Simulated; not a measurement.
# Se2TbRb, PBE: a self-consistent calculation at fixed positions

Program: an electronic-structure code (development build), plane waves with its own PAW datasets. The cell matches entry 4318775 of the Crystallography Open Database, at 1.025 times its volume per atom.

## Input

Lengths are in Å, energies in eV and positions fractional. Keys for the starting density, mixing and convergence are left out.

```yaml
crystal:
  lattice:
    - [2.126989, 3.684046, 0.0]
    - [-2.126989, 3.684046, 0.0]
    - [0.0, -2.456031, 7.940989]
  atoms:
    - { symbol: Se, position: [0.23272, 0.23272, 0.69816] }
    - { symbol: Se, position: [0.76728, 0.76728, 0.30184] }
    - { symbol: Tb, position: [0.5, 0.5, 0.5] }
    - { symbol: Rb, position: [0.0, 0.0, 0.0] }
kpoints:
  mp_grid: { grid: [5, 5, 3], shift: [0.0, 0.0, 0.5] }
magnetization:
  spin_polarized: false
scf:
  occupations: { method: fermi_dirac }
  lower_state_search: "off"
hamiltonian:
  pseudopotentials: { kind: paw }
  xc: pbe
basis:
  ecutwfc: 420
```

## Result

- Free energy: -24150.7177 eV per cell, -6037.6794 eV per atom (its zero depends on the PAW datasets)
- Energy extrapolated to zero smearing: -24150.3050 eV per cell
- Valence electrons: 60
- k-points at the start of the run: 24
- Spin: not polarised

Electrons near each atom are the smooth valence density's integral over a sphere (radii in Å: Se 1.40, Tb 1.40, Rb 1.40). The spheres may overlap, only waves up to 11 Å⁻¹ are summed, and the values aren't ionic charges.

| Atom | Electrons |
|---|---|
| Se 1 | 15.08 |
| Se 2 | 15.08 |
| Tb 3 | 16.76 |
| Rb 4 | 7.45 |

Long-wave Fourier components of the smooth valence density, as its integral over the cell times exp(-iG·r), in electrons:

| h k l | d, Å | Re | Im |
|---|---|---|---|
| 0 0 1 | 7.941 | -19.2 | 0.00 |
| 0 0 2 | 3.970 | -0.97 | 0.00 |
| 0 1 0 | 3.641 | -5.33 | 0.00 |
| 1 0 0 | 3.641 | -5.33 | 0.00 |
| 1 1 -1 | 3.641 | -5.33 | 0.00 |
| 0 1 -1 | 3.520 | -5.57 | 0.00 |
| 1 0 -1 | 3.520 | -5.57 | 0.00 |
| 1 1 0 | 3.520 | -5.57 | 0.00 |
| 0 1 1 | 3.133 | 36.8 | 0.00 |
| 1 0 1 | 3.133 | 36.8 | 0.00 |
| 1 1 -2 | 3.133 | 36.8 | 0.00 |
| 0 1 -2 | 2.914 | 3.72 | 0.00 |
| 1 0 -2 | 2.914 | 3.72 | 0.00 |
| 1 1 1 | 2.914 | 3.72 | 0.00 |

This state isn't known to be the ground state.
